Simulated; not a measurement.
# Ta4O10, r2SCAN: a self-consistent calculation at fixed positions

Program: an electronic-structure code (development build), plane waves with its own PAW datasets. The cell is strained, with displaced atoms. It was generated, and needn't be a real material.

## Input

Lengths are in Å, energies in eV and positions fractional. Keys for the starting density, mixing and convergence are left out.

```yaml
crystal:
  lattice:
    - [6.25527171, 2.5330205, 0.01474985]
    - [6.16547486, -2.29648351, -0.08535928]
    - [1.35270224, -0.08529675, -5.13864668]
  atoms:
    - { symbol: Ta, position: [0.38509149, 0.89334507, 0.73796682] }
    - { symbol: Ta, position: [0.10655672, 0.61660118, 0.76210183] }
    - { symbol: Ta, position: [0.61593455, 0.10493261, 0.26202207] }
    - { symbol: Ta, position: [0.8968243, 0.38212136, 0.23897557] }
    - { symbol: O, position: [0.10109378, 0.89658664, 0.75018562] }
    - { symbol: O, position: [0.8997054, 0.10301849, 0.25258132] }
    - { symbol: O, position: [0.43910861, 0.33773544, 0.01087186] }
    - { symbol: O, position: [0.65910039, 0.56314397, 0.49073042] }
    - { symbol: O, position: [0.55739268, 0.66629448, 0.98867349] }
    - { symbol: O, position: [0.34142741, 0.43817515, 0.51247117] }
    - { symbol: O, position: [0.729843, 0.86942387, 0.6452808] }
    - { symbol: O, position: [0.13431077, 0.26899922, 0.85682898] }
    - { symbol: O, position: [0.2706537, 0.13631383, 0.35345987] }
    - { symbol: O, position: [0.86605654, 0.73100811, 0.14868107] }
kpoints:
  mp_grid: { grid: [4, 4, 4], shift: [0.5, 0.0, 0.5] }
magnetization:
  spin_polarized: false
scf:
  occupations: { method: fermi_dirac }
  lower_state_search: "off"
hamiltonian:
  pseudopotentials: { kind: paw }
  xc: r2scan
basis:
  ecutwfc: 500
```

## Result

- Free energy: -45474.8873 eV per cell, -3248.2062 eV per atom (its zero depends on the PAW datasets)
- Energy extrapolated to zero smearing: -45474.8873 eV per cell
- Valence electrons: 112
- k-points at the start of the run: 32
- Spin: not polarised

Electrons near each atom are the smooth valence density's integral over a sphere (radii in Å: Ta 1.40, O 0.95). The spheres may overlap, only waves up to 11 Å⁻¹ are summed, and the values aren't ionic charges.

| Atom | Electrons |
|---|---|
| Ta 1 | 13.08 |
| Ta 2 | 12.91 |
| Ta 3 | 13.04 |
| Ta 4 | 12.83 |
| O 5 | 5.96 |
| O 6 | 5.95 |
| O 7 | 6.16 |
| O 8 | 6.01 |
| O 9 | 6.18 |
| O 10 | 6.03 |
| O 11 | 5.91 |
| O 12 | 5.92 |
| O 13 | 5.92 |
| O 14 | 5.93 |

Long-wave Fourier components of the smooth valence density, as its integral over the cell times exp(-iG·r), in electrons:

| h k l | d, Å | Re | Im |
|---|---|---|---|
| 1 1 0 | 5.992 | -10.8 | 0.19 |
| 0 0 1 | 5.127 | -0.21 | -0.01 |
| 1 0 0 | 4.550 | -0.56 | -0.24 |
| 1 1 1 | 4.523 | -0.34 | 0.26 |
| 0 1 0 | 4.403 | -0.10 | 0.02 |
| 0 1 1 | 3.588 | -26.4 | -0.08 |
| 1 0 1 | 3.507 | 25.8 | -0.63 |
| 1 1 -1 | 3.473 | -0.04 | -0.45 |
| 1 0 -1 | 3.308 | -19.8 | -0.08 |
| 2 1 0 | 3.151 | 2.17 | -0.05 |
| 0 1 -1 | 3.138 | 19.3 | 0.08 |
| 1 2 0 | 3.007 | 1.94 | 0.28 |
| 2 2 0 | 2.996 | -25.7 | 0.08 |
| 2 2 1 | 2.943 | -0.63 | -0.31 |

This state isn't known to be the ground state.
